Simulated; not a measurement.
# VB2, revPBE: a self-consistent calculation at fixed positions

Program: an electronic-structure code (development build), plane waves with its own PAW datasets. The cell matches entry 1510848 of the Crystallography Open Database, at 0.978 times its volume per atom.

## Input

Lengths are in Å, energies in eV and positions fractional. Keys for the starting density, mixing and convergence are left out.

```yaml
crystal:
  lattice:
    - [2.95804264, 0.0, 0.0]
    - [-1.47902132, 2.56174433, 0.0]
    - [0.0, 0.0, 3.02752686]
  atoms:
    - { symbol: V, position: [0.0, 0.0, 0.0] }
    - { symbol: B, position: [0.3333, 0.6667, 0.5] }
    - { symbol: B, position: [0.6666, 0.3333, 0.5] }
kpoints:
  mp_grid: { grid: [7, 7, 6], shift: [0.0, 0.0, 0.5] }
magnetization:
  spin_polarized: false
scf:
  occupations: { method: gaussian, width: 0.0214 }
  lower_state_search: "off"
hamiltonian:
  pseudopotentials: { kind: paw }
  xc: revpbe
basis:
  ecutwfc: 420
```

## Result

- Free energy: -3231.1198 eV per cell, -1077.0399 eV per atom (its zero depends on the PAW datasets)
- Energy extrapolated to zero smearing: -3231.1193 eV per cell
- Valence electrons: 19
- k-points at the start of the run: 48
- Spin: not polarised

Electrons near each atom are the smooth valence density's integral over a sphere (radii in Å: V 1.40, B 1.15). The spheres may overlap, only waves up to 11 Å⁻¹ are summed, and the values aren't ionic charges.

| Atom | Electrons |
|---|---|
| V 1 | 12.98 |
| B 2 | 3.64 |
| B 3 | 3.64 |

Long-wave Fourier components of the smooth valence density, as its integral over the cell times exp(-iG·r), in electrons:

| h k l | d, Å | Re | Im |
|---|---|---|---|
| 0 0 1 | 3.027 | 5.57 | 0.00 |
| 0 1 0 | 2.562 | 6.24 | 0.00 |
| 1 0 0 | 2.562 | 6.24 | 0.00 |
| 1 -1 0 | 2.562 | 6.24 | 0.00 |
| 0 1 1 | 1.956 | 6.03 | 0.00 |
| 0 1 -1 | 1.956 | 6.03 | 0.00 |
| 1 0 1 | 1.956 | 6.03 | 0.00 |
| 1 0 -1 | 1.956 | 6.03 | 0.00 |
| 1 -1 1 | 1.956 | 6.03 | 0.00 |
| 1 -1 -1 | 1.956 | 6.03 | 0.00 |
| 0 0 2 | 1.514 | 4.00 | 0.00 |
| 1 1 0 | 1.479 | 3.65 | 0.00 |
| 1 -2 0 | 1.479 | 3.65 | 0.00 |
| 2 -1 0 | 1.479 | 3.65 | 0.00 |

This state isn't known to be the ground state.
